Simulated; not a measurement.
# Mg6Co2, r2SCAN: a self-consistent calculation at fixed positions

Program: an electronic-structure code (development build), plane waves with its own PAW datasets. The cell is a known structure type with other elements put in, then strained and with its atoms displaced. It was generated, and needn't be a real material.

## Input

Lengths are in Å, energies in eV and positions fractional. Keys for the starting density, mixing and convergence are left out.

```yaml
crystal:
  lattice:
    - [4.982713, -0.028989, -0.061066]
    - [-0.028989, 4.845907, 0.063156]
    - [-0.061066, 0.063156, 5.042917]
  atoms:
    - { symbol: Mg, position: [0.291925, 0.030438, 0.455967] }
    - { symbol: Mg, position: [0.513669, 0.73565, 0.0108] }
    - { symbol: Mg, position: [0.77643, 0.005462, 0.51314] }
    - { symbol: Mg, position: [0.482368, 0.251007, 0.043398] }
    - { symbol: Mg, position: [0.987609, 0.488589, 0.719999] }
    - { symbol: Mg, position: [0.005227, 0.486266, 0.23462] }
    - { symbol: Co, position: [0.056799, 0.027868, 0.985184] }
    - { symbol: Co, position: [0.499808, 0.521731, 0.495541] }
kpoints:
  mp_grid: { grid: [4, 4, 4], shift: [0.5, 0.5, 0.0] }
magnetization:
  spin_polarized: false
scf:
  occupations: { method: cold, width: 0.0895 }
  lower_state_search: "off"
hamiltonian:
  pseudopotentials: { kind: paw }
  xc: r2scan
basis:
  ecutwfc: 500
```

## Result

- Free energy: -21817.1590 eV per cell, -2727.1449 eV per atom (its zero depends on the PAW datasets)
- Energy extrapolated to zero smearing: -21817.1577 eV per cell
- Valence electrons: 94
- k-points at the start of the run: 32
- Spin: not polarised

Electrons near each atom are the smooth valence density's integral over a sphere (radii in Å: Mg 1.40, Co 1.39). The spheres may overlap, only waves up to 11 Å⁻¹ are summed, and the values aren't ionic charges.

| Atom | Electrons |
|---|---|
| Mg 1 | 9.36 |
| Mg 2 | 9.24 |
| Mg 3 | 9.22 |
| Mg 4 | 9.39 |
| Mg 5 | 9.27 |
| Mg 6 | 9.27 |
| Co 7 | 16.64 |
| Co 8 | 16.65 |

Long-wave Fourier components of the smooth valence density, as its integral over the cell times exp(-iG·r), in electrons:

| h k l | d, Å | Re | Im |
|---|---|---|---|
| 0 0 1 | 5.041 | -0.84 | -3.71 |
| 1 0 0 | 4.981 | -1.73 | -5.01 |
| 0 1 0 | 4.845 | -1.02 | -3.91 |
| 1 0 -1 | 3.587 | 14.9 | -10.3 |
| 0 1 1 | 3.538 | 10.4 | -1.97 |
| 1 0 1 | 3.501 | 8.29 | -0.81 |
| 1 -1 0 | 3.493 | 14.4 | 0.14 |
| 1 1 0 | 3.453 | 7.47 | -9.76 |
| 0 1 -1 | 3.449 | 13.8 | -2.68 |
| 1 -1 -1 | 2.919 | 4.87 | -4.55 |
| 1 1 1 | 2.851 | 0.16 | -3.60 |
| 1 1 -1 | 2.847 | -0.44 | -7.41 |
| 1 -1 1 | 2.825 | -0.65 | -3.11 |
| 0 0 2 | 2.520 | 33.9 | -2.81 |

This state isn't known to be the ground state.
